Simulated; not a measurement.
# Nd4Cd2Pb2, PBE: a self-consistent calculation at fixed positions

Program: an electronic-structure code (development build), plane waves with its own PAW datasets. The cell is disordered. It was generated, and needn't be a real material.

## Input

Lengths are in Å, energies in eV and positions fractional. Keys for the starting density, mixing and convergence are left out.

```yaml
crystal:
  lattice:
    - [6.535193, 0.728385, 0.430441]
    - [0.154383, 6.68468, 1.685248]
    - [0.183195, 0.43734, 5.703222]
  atoms:
    - { symbol: Nd, position: [0.376542, 0.47166, 0.180044] }
    - { symbol: Nd, position: [0.935631, 0.182437, 0.083308] }
    - { symbol: Cd, position: [0.515426, 0.198209, 0.702181] }
    - { symbol: Cd, position: [0.76301, 0.809961, 0.047012] }
    - { symbol: Pb, position: [0.36327, 0.936187, 0.149922] }
    - { symbol: Pb, position: [0.580952, 0.747858, 0.672023] }
    - { symbol: Nd, position: [0.110985, 0.796803, 0.652589] }
    - { symbol: Nd, position: [0.894261, 0.443374, 0.485899] }
kpoints:
  mp_grid: { grid: [3, 3, 4], shift: [0.5, 0.0, 0.5] }
magnetization:
  spin_polarized: false
scf:
  occupations: { method: fermi_dirac }
  lower_state_search: "off"
hamiltonian:
  pseudopotentials: { kind: paw }
  xc: pbe
basis:
  ecutwfc: 420
```

## Result

- Free energy: -69638.0862 eV per cell, -8704.7608 eV per atom (its zero depends on the PAW datasets)
- Energy extrapolated to zero smearing: -69636.8539 eV per cell
- Valence electrons: 124
- k-points at the start of the run: 18
- Spin: not polarised

Electrons near each atom are the smooth valence density's integral over a sphere (radii in Å: Nd 1.40, Cd 1.40, Pb 1.40). The spheres may overlap, only waves up to 11 Å⁻¹ are summed, and the values aren't ionic charges.

| Atom | Electrons |
|---|---|
| Nd 1 | 11.54 |
| Nd 2 | 11.58 |
| Cd 3 | 18.78 |
| Cd 4 | 18.96 |
| Pb 5 | 12.24 |
| Pb 6 | 12.19 |
| Nd 7 | 11.57 |
| Nd 8 | 11.64 |

Long-wave Fourier components of the smooth valence density, as its integral over the cell times exp(-iG·r), in electrons:

| h k l | d, Å | Re | Im |
|---|---|---|---|
| 1 0 0 | 6.507 | -14.6 | 12.8 |
| 0 1 0 | 6.491 | 9.28 | 10.8 |
| 0 0 1 | 5.414 | 9.82 | 5.24 |
| 0 1 1 | 4.980 | 16.9 | 11.9 |
| 1 1 0 | 4.895 | -11.0 | 2.56 |
| 1 -1 0 | 4.345 | 0.22 | -2.78 |
| 1 0 1 | 4.297 | -6.36 | -5.09 |
| 1 1 1 | 4.274 | -18.0 | 1.01 |
| 1 0 -1 | 4.039 | 5.52 | 17.6 |
| 1 -1 -1 | 3.698 | 2.98 | 25.9 |
| 0 1 -1 | 3.642 | 13.3 | 2.71 |
| 0 2 1 | 3.262 | 10.1 | -23.9 |
| 2 0 0 | 3.253 | 11.0 | 13.1 |
| 0 2 0 | 3.245 | -22.6 | 12.4 |

This state isn't known to be the ground state.
